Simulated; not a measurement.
# GeAg2S4Ba, PBE: a self-consistent calculation at fixed positions

Program: an electronic-structure code (development build), plane waves with its own PAW datasets. The cell is strained, with displaced atoms. It was generated, and needn't be a real material.

## Input

Lengths are in Å, energies in eV and positions fractional. Keys for the starting density, mixing and convergence are left out.

```yaml
crystal:
  lattice:
    - [-3.457758, 3.31715, 3.983841]
    - [3.433028, -3.438272, 4.065937]
    - [3.509583, 3.490097, -4.086999]
  atoms:
    - { symbol: Ge, position: [0.475527, 0.498295, 0.993937] }
    - { symbol: Ag, position: [0.756398, 0.25795, 0.493099] }
    - { symbol: Ag, position: [0.251328, 0.741418, 0.497679] }
    - { symbol: S, position: [0.52485, 0.533789, 0.375465] }
    - { symbol: S, position: [0.459121, 0.841059, 0.999043] }
    - { symbol: S, position: [0.163113, 0.146996, 0.623579] }
    - { symbol: S, position: [0.846897, 0.492582, 0.01915] }
    - { symbol: Ba, position: [0.980478, 0.988194, 0.981646] }
kpoints:
  mp_grid: { grid: [4, 4, 4], shift: [0.0, 0.5, 0.0] }
magnetization:
  spin_polarized: false
scf:
  occupations: { method: fermi_dirac }
  lower_state_search: "off"
hamiltonian:
  pseudopotentials: { kind: paw }
  xc: pbe
basis:
  ecutwfc: 420
```

## Result

- Free energy: -29039.9562 eV per cell, -3629.9945 eV per atom (its zero depends on the PAW datasets)
- Energy extrapolated to zero smearing: -29039.9560 eV per cell
- Valence electrons: 86
- k-points at the start of the run: 32
- Spin: not polarised

Electrons near each atom are the smooth valence density's integral over a sphere (radii in Å: Ge 1.40, Ag 1.40, S 1.32, Ba 1.40). The spheres may overlap, only waves up to 11 Å⁻¹ are summed, and the values aren't ionic charges.

| Atom | Electrons |
|---|---|
| Ge 1 | 13.44 |
| Ag 2 | 17.93 |
| Ag 3 | 18.03 |
| S 4 | 5.40 |
| S 5 | 5.42 |
| S 6 | 5.42 |
| S 7 | 5.36 |
| Ba 8 | 7.32 |

Long-wave Fourier components of the smooth valence density, as the integral over the cell of the density times exp(-iG·r), in electrons:

| h k l | d, Å | Re | Im |
|---|---|---|---|
| 0 1 -1 | 5.275 | -7.30 | -0.09 |
| 1 0 -1 | 5.271 | -10.3 | -0.92 |
| 0 1 0 | 5.241 | -11.0 | 1.33 |
| 1 0 0 | 5.120 | -8.73 | -1.62 |
| 0 0 1 | 4.896 | -11.6 | -0.28 |
| 1 -1 0 | 4.823 | -11.3 | 2.07 |
| 1 1 -1 | 4.024 | -19.5 | 3.22 |
| 1 -1 -1 | 3.471 | 33.2 | -1.24 |
| 1 -1 1 | 3.402 | 32.8 | 2.52 |
| 1 1 -2 | 3.148 | 39.2 | -10.6 |
| 0 2 -1 | 3.116 | 38.4 | 7.62 |
| 1 1 0 | 3.070 | 37.8 | -6.80 |
| 2 0 -1 | 3.064 | 37.4 | 9.85 |
| 1 0 -2 | 2.920 | -4.03 | 4.45 |

This state isn't known to be the ground state.
